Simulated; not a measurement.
# Ni2Cr2O8, PBE +U: a self-consistent calculation at fixed positions

Program: an electronic-structure code (development build), plane waves with its own PAW datasets. The cell matches entry 1008082 of the Crystallography Open Database, at 1.048 times its volume per atom.

## Input

Lengths are in Å, energies in eV and positions fractional. Keys for the starting density, mixing and convergence are left out.

```yaml
crystal:
  lattice:
    - [2.7844083, 4.1837233, 0.0]
    - [2.7844083, -4.1837233, 0.0]
    - [0.0, 0.0, -6.24434797]
  atoms:
    - { symbol: Ni, position: [0.0, 0.0, 0.0], spin: -2.0 }
    - { symbol: Ni, position: [0.0, 0.0, 0.5], spin: -2.0 }
    - { symbol: Cr, position: [0.355, 0.645, 0.75], spin: 3.0 }
    - { symbol: Cr, position: [0.645, 0.355, 0.25], spin: 3.0 }
    - { symbol: O, position: [0.24, 0.76, 0.97], spin: 0.0 }
    - { symbol: O, position: [0.76, 0.24, 0.47], spin: 0.0 }
    - { symbol: O, position: [0.76, 0.24, 0.03], spin: 0.0 }
    - { symbol: O, position: [0.24, 0.76, 0.53], spin: 0.0 }
    - { symbol: O, position: [0.24, 0.28, 0.75], spin: 0.0 }
    - { symbol: O, position: [0.76, 0.72, 0.25], spin: 0.0 }
    - { symbol: O, position: [0.28, 0.24, 0.25], spin: 0.0 }
    - { symbol: O, position: [0.72, 0.76, 0.75], spin: 0.0 }
kpoints:
  mp_grid: { grid: [4, 4, 3], shift: [0.0, 0.0, 0.0] }
magnetization:
  spin_polarized: true
scf:
  occupations: { method: fermi_dirac }
hamiltonian:
  pseudopotentials: { kind: paw }
  xc: pbe
  hubbard:
    projectors: all-electron-ortho-atomic
    sites:
      - { species: Cr, l: d, u_eff: 5.26 }
      - { species: Ni, l: d, u_eff: 2.81 }
basis:
  ecutwfc: 420
```

## Result

- Free energy: -22957.3115 eV per cell, -1913.1093 eV per atom (its zero depends on the PAW datasets)
- Energy extrapolated to zero smearing: -22957.3112 eV per cell
- Valence electrons: 112
- k-points at the start of the run: 14
- Spin: collinear
- Total spin moment of the cell: about -4.0 μB

Electrons near each atom are the smooth valence density's integral over a sphere (radii in Å: Ni 1.38, Cr 1.40, O 0.95). The spheres may overlap, only waves up to 11 Å⁻¹ are summed, and the values aren't ionic charges. The spin moments are the program's own, from other spheres that don't overlap.

| Atom | Electrons | Spin moment, μB |
|---|---|---|
| Ni 1 | 17.41 | -1.58 |
| Ni 2 | 17.41 | -1.58 |
| Cr 3 | 16.14 | -0.30 |
| Cr 4 | 16.14 | -0.30 |
| O 5 | 5.64 | 0.03 |
| O 6 | 5.64 | 0.03 |
| O 7 | 5.64 | 0.03 |
| O 8 | 5.64 | 0.03 |
| O 9 | 5.69 | -0.01 |
| O 10 | 5.69 | -0.01 |
| O 11 | 5.69 | -0.01 |
| O 12 | 5.69 | -0.01 |

Long-wave Fourier components of the smooth valence density, as its integral over the cell times exp(-iG·r), in electrons:

| h k l | d, Å | Re | Im |
|---|---|---|---|
| 0 1 0 | 4.636 | 17.2 | 0.00 |
| 1 0 0 | 4.636 | 17.2 | 0.00 |
| 1 -1 0 | 4.184 | 24.3 | 0.00 |
| 0 1 1 | 3.722 | -20.1 | 0.00 |
| 0 1 -1 | 3.722 | 20.1 | 0.00 |
| 1 0 1 | 3.722 | 20.1 | 0.00 |
| 1 0 -1 | 3.722 | -20.1 | 0.00 |
| 1 -1 1 | 3.476 | -23.5 | 0.00 |
| 1 -1 -1 | 3.476 | 23.5 | 0.00 |
| 0 0 2 | 3.122 | 7.15 | 0.00 |
| 1 1 0 | 2.784 | 43.2 | 0.00 |
| 0 1 2 | 2.590 | 37.0 | 0.00 |
| 0 1 -2 | 2.590 | 37.0 | 0.00 |
| 1 0 2 | 2.590 | 37.0 | 0.00 |

This state isn't known to be the ground state.
